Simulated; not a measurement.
# In2Te3K2, PBEsol: a self-consistent calculation at fixed positions

Program: an electronic-structure code (development build), plane waves with its own PAW datasets. The cell is a crystal's, with a point defect. It was generated, and needn't be a real material.

## Input

Lengths are in Å, energies in eV and positions fractional. Keys for the starting density, mixing and convergence are left out.

```yaml
crystal:
  lattice:
    - [-4.217854, 4.267439, 3.770258]
    - [4.097635, -4.408959, 3.794816]
    - [4.151028, 4.342134, -3.933417]
  atoms:
    - { symbol: In, position: [0.755501, 0.235601, 0.506572] }
    - { symbol: In, position: [0.266662, 0.761111, 0.510952] }
    - { symbol: Te, position: [0.711592, 0.150376, 0.864794] }
    - { symbol: Te, position: [0.195281, 0.331509, 0.525519] }
    - { symbol: Te, position: [0.811971, 0.684881, 0.482448] }
    - { symbol: K, position: [0.281242, 0.249429, 0.021309] }
    - { symbol: K, position: [0.726727, 0.743667, 0.003092] }
kpoints:
  mp_grid: { grid: [3, 4, 3], shift: [0.0, 0.5, 0.5] }
magnetization:
  spin_polarized: false
scf:
  occupations: { method: fermi_dirac }
  lower_state_search: "off"
hamiltonian:
  pseudopotentials: { kind: paw }
  xc: pbesol
basis:
  ecutwfc: 420
```

## Result

- Free energy: -34790.3417 eV per cell, -4970.0488 eV per atom (its zero depends on the PAW datasets)
- Energy extrapolated to zero smearing: -34790.2723 eV per cell
- Valence electrons: 92
- k-points at the start of the run: 18
- Spin: not polarised

Electrons near each atom are the smooth valence density's integral over a sphere (radii in Å: In 1.40, Te 1.40, K 1.40). The spheres may overlap, only waves up to 11 Å⁻¹ are summed, and the values aren't ionic charges.

| Atom | Electrons |
|---|---|
| In 1 | 11.35 |
| In 2 | 11.38 |
| Te 3 | 14.14 |
| Te 4 | 14.12 |
| Te 5 | 14.07 |
| K 6 | 7.83 |
| K 7 | 7.84 |

Long-wave Fourier components of the smooth valence density, as its integral over the cell times exp(-iG·r), in electrons:

| h k l | d, Å | Re | Im |
|---|---|---|---|
| 1 -1 0 | 6.003 | -1.38 | 6.78 |
| 0 0 1 | 5.904 | -25.4 | 11.0 |
| 0 1 -1 | 5.788 | 4.83 | -13.6 |
| 1 0 -1 | 5.665 | -6.53 | 11.1 |
| 1 0 0 | 5.574 | 3.19 | 13.1 |
| 0 1 0 | 5.481 | -2.58 | -10.3 |
| 1 -1 1 | 4.302 | 2.11 | -9.49 |
| 1 -1 -1 | 4.122 | 14.0 | 10.2 |
| 1 1 -1 | 3.779 | 4.08 | -1.74 |
| 0 1 -2 | 3.455 | -11.3 | -4.77 |
| 1 -2 1 | 3.450 | 21.6 | -9.78 |
| 2 -1 0 | 3.398 | 14.3 | -9.81 |
| 1 0 -2 | 3.380 | 21.8 | 1.42 |
| 2 -1 -1 | 3.372 | -31.3 | -6.23 |

This state isn't known to be the ground state.
